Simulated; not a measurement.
# W2Se4, r2SCANh: a self-consistent calculation at fixed positions

Program: an electronic-structure code (development build), plane waves with its own PAW datasets. The cell is strained, with displaced atoms. It was generated, and needn't be a real material.

## Input

Lengths are in Å, energies in eV and positions fractional. Keys for the starting density, mixing and convergence are left out.

```yaml
crystal:
  lattice:
    - [3.32768, -0.094881, -0.031858]
    - [-1.746009, 3.012709, 0.063596]
    - [-0.125799, 0.217346, 12.556738]
  atoms:
    - { symbol: W, position: [0.309636, 0.666228, 0.260956] }
    - { symbol: W, position: [0.633591, 0.334422, 0.758082] }
    - { symbol: Se, position: [0.320162, 0.627148, 0.606591] }
    - { symbol: Se, position: [0.658625, 0.315077, 0.134085] }
    - { symbol: Se, position: [0.330726, 0.723158, 0.882254] }
    - { symbol: Se, position: [0.599008, 0.324987, 0.377478] }
kpoints:
  mp_grid: { grid: [4, 4, 1], shift: [0, 0, 0] }
magnetization:
  spin_polarized: false
scf:
  occupations: { method: gaussian, width: 0.0121 }
hamiltonian:
  pseudopotentials: { kind: paw }
  xc: r2scanh
basis:
  ecutwfc: 500
```

## Result

The hybrid ran on the mesh above. Its free energy and density were then corrected to a 6×6×2 mesh, by adding the change that an r2SCAN run showed between the two meshes.

- Free energy: -42704.6024 eV per cell, -7117.4337 eV per atom (its zero depends on the PAW datasets)
- Valence electrons: 92
- k-points at the start of the run: 10
- Spin: not polarised

Electrons near each atom are the smooth valence density's integral over a sphere (radii in Å: W 1.40, Se 1.40). The spheres may overlap, only waves up to 11 Å⁻¹ are summed, and the values aren't ionic charges.

| Atom | Electrons |
|---|---|
| W 1 | 12.73 |
| W 2 | 12.38 |
| Se 3 | 14.99 |
| Se 4 | 15.30 |
| Se 5 | 15.34 |
| Se 6 | 15.45 |

Long-wave Fourier components of the smooth valence density, as its integral over the cell times exp(-iG·r), in electrons:

| h k l | d, Å | Re | Im |
|---|---|---|---|
| 0 0 1 | 12.550 | -1.77 | -2.27 |
| 0 0 2 | 6.275 | -20.0 | 3.21 |
| 0 0 3 | 4.183 | -3.63 | 4.93 |
| 0 0 4 | 3.138 | -28.2 | -3.37 |
| 1 -1 0 | 2.970 | -26.6 | -4.02 |
| 0 1 0 | 2.961 | -25.9 | -1.13 |
| 1 -1 -1 | 2.911 | 6.64 | -1.82 |
| 0 1 1 | 2.903 | -8.41 | 2.13 |
| 1 -1 1 | 2.869 | -18.2 | -2.05 |
| 0 1 -1 | 2.861 | 18.7 | 0.63 |
| 1 0 0 | 2.832 | -30.8 | -5.03 |
| 1 0 1 | 2.762 | 13.4 | 4.72 |
| 1 0 -1 | 2.762 | -9.45 | 0.79 |
| 1 -1 -2 | 2.719 | 0.44 | 5.62 |

This state isn't known to be the ground state.
